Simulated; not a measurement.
# InTl3, HSE06: a self-consistent calculation at fixed positions

Program: an electronic-structure code (development build), plane waves with its own PAW datasets. The cell is a known structure type with other elements put in, at an estimated volume. It was generated, and needn't be a real material.

## Input

Lengths are in Å, energies in eV and positions fractional. Keys for the starting density, mixing and convergence are left out.

```yaml
crystal:
  lattice:
    - [4.64001, 0.0, 0.0]
    - [0.0, 4.64001, 0.0]
    - [0.0, 0.0, 4.64001]
  atoms:
    - { symbol: In, position: [0.0, 0.0, 0.0] }
    - { symbol: Tl, position: [0.0, 0.5, 0.5] }
    - { symbol: Tl, position: [0.5, 0.0, 0.5] }
    - { symbol: Tl, position: [0.5, 0.5, 0.0] }
kpoints:
  mp_grid: { grid: [2, 2, 2], shift: [0, 0, 0] }
magnetization:
  spin_polarized: false
scf:
  occupations: { method: fermi_dirac }
hamiltonian:
  pseudopotentials: { kind: paw }
  xc: hse06
basis:
  ecutwfc: 420
```

## Result

The hybrid ran on the mesh above. Its free energy and density were then corrected to a 4×4×4 mesh, by adding the change that a PBE run showed between the two meshes.

- Free energy: -39944.0329 eV per cell, -9986.0082 eV per atom (its zero depends on the PAW datasets)
- Valence electrons: 52
- k-points at the start of the run: 4
- Spin: not polarised

Electrons near each atom are the smooth valence density's integral over a sphere (radii in Å: In 1.40, Tl 1.40). The spheres may overlap, only waves up to 11 Å⁻¹ are summed, and the values aren't ionic charges.

| Atom | Electrons |
|---|---|
| In 1 | 11.39 |
| Tl 2 | 11.33 |
| Tl 3 | 11.33 |
| Tl 4 | 11.33 |

Long-wave Fourier components of the smooth valence density, as its integral over the cell times exp(-iG·r), in electrons:

| h k l | d, Å | Re | Im |
|---|---|---|---|
| 0 0 1 | 4.640 | 0.32 | 0.00 |
| 0 1 0 | 4.640 | 0.32 | 0.00 |
| 1 0 0 | 4.640 | 0.32 | 0.00 |
| 0 1 1 | 3.281 | 0.54 | 0.00 |
| 0 1 -1 | 3.281 | 0.54 | 0.00 |
| 1 0 1 | 3.281 | 0.54 | 0.00 |
| 1 0 -1 | 3.281 | 0.54 | 0.00 |
| 1 1 0 | 3.281 | 0.54 | 0.00 |
| 1 -1 0 | 3.281 | 0.54 | 0.00 |
| 1 1 1 | 2.679 | 24.9 | 0.00 |
| 1 1 -1 | 2.679 | 24.9 | 0.00 |
| 1 -1 1 | 2.679 | 24.9 | 0.00 |
| 1 -1 -1 | 2.679 | 24.9 | 0.00 |
| 0 0 2 | 2.320 | 20.5 | 0.00 |

This state isn't known to be the ground state.
